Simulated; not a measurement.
# V2Cl6, PBE with spin-orbit coupling: a self-consistent calculation at fixed positions

Program: an electronic-structure code (development build), plane waves with its own PAW datasets. The cell matches entry 1536707 of the Crystallography Open Database, at 0.980 times its volume per atom.

## Input

Lengths are in Å, energies in eV and positions fractional. Keys for the starting density, mixing and convergence are left out.

```yaml
crystal:
  lattice:
    - [2.985291, 5.170671, 0.0]
    - [-2.985291, 5.170671, 0.0]
    - [-2.985291, 1.723554, 5.74018]
  atoms:
    - { symbol: V, position: [0.3333, 0.3334, 0.9999], spin: 2, spin_axis: [0.5, 0.86603, 0.0] }
    - { symbol: V, position: [0.6667, 0.6666, 0.0001], spin: 2, spin_axis: [0.5, 0.86603, 0.0] }
    - { symbol: Cl, position: [0.078, 0.1773, 0.234] }
    - { symbol: Cl, position: [0.7447, 0.844, 0.234] }
    - { symbol: Cl, position: [0.4113, 0.5107, 0.234] }
    - { symbol: Cl, position: [0.922, 0.8227, 0.766] }
    - { symbol: Cl, position: [0.2553, 0.156, 0.766] }
    - { symbol: Cl, position: [0.5887, 0.4893, 0.766] }
kpoints:
  mp_grid: { grid: [4, 4, 3], shift: [0.0, 0.5, 0.0] }
magnetization:
  noncollinear: true
  spin_orbit: true
scf:
  occupations: { method: fermi_dirac }
hamiltonian:
  pseudopotentials: { kind: paw_fr }
  xc: pbe
basis:
  ecutwfc: 420
```

## Result

- Free energy: -12311.9454 eV per cell, -1538.9932 eV per atom (its zero depends on the PAW datasets)
- Energy extrapolated to zero smearing: -12311.8341 eV per cell
- Valence electrons: 68
- k-points at the start of the run: 24
- Spin: spinor wavefunctions
- Total spin moment of the cell: about (2.0, 3.5, 0.0) μB

Electrons near each atom are the smooth valence density's integral over a sphere (radii in Å: V 1.40, Cl 1.28). The spheres may overlap, only waves up to 11 Å⁻¹ are summed, and the values aren't ionic charges. The spin moments are the program's own, under a smooth weight round each atom that overlaps its neighbours', so an atom can show some of a neighbour's spin and they needn't add up to the total.

| Atom | Electrons | Spin moment (x, y, z), μB |
|---|---|---|
| V 1 | 12.11 | 0.84, 1.46, 0.00 |
| V 2 | 12.11 | 0.84, 1.46, 0.00 |
| Cl 3 | 6.23 | 0.01, 0.02, 0.00 |
| Cl 4 | 6.23 | 0.01, 0.02, 0.00 |
| Cl 5 | 6.23 | 0.01, 0.02, 0.00 |
| Cl 6 | 6.23 | 0.01, 0.02, 0.00 |
| Cl 7 | 6.23 | 0.01, 0.02, 0.00 |
| Cl 8 | 6.23 | 0.01, 0.02, 0.00 |

Long-wave Fourier components of the smooth valence density, as its integral over the cell times exp(-iG·r), in electrons:

| h k l | d, Å | Re | Im |
|---|---|---|---|
| 0 0 1 | 5.740 | 25.7 | 0.00 |
| 0 1 1 | 4.952 | -10.6 | 0.00 |
| 1 0 0 | 4.952 | -10.6 | 0.00 |
| 1 1 0 | 4.952 | -10.6 | 0.00 |
| 0 1 0 | 4.433 | -10.1 | 0.00 |
| 1 0 -1 | 4.433 | -10.1 | 0.00 |
| 1 1 1 | 4.433 | -10.1 | 0.00 |
| 1 1 -1 | 3.308 | -8.69 | 0.00 |
| 0 1 2 | 3.308 | -8.69 | 0.00 |
| 1 0 1 | 3.308 | -8.69 | 0.00 |
| 1 -1 -1 | 2.985 | 6.06 | 0.00 |
| 1 2 1 | 2.985 | 6.06 | 0.00 |
| 2 1 0 | 2.985 | 6.06 | 0.00 |
| 0 0 2 | 2.870 | -3.08 | 0.00 |

This state isn't known to be the ground state.
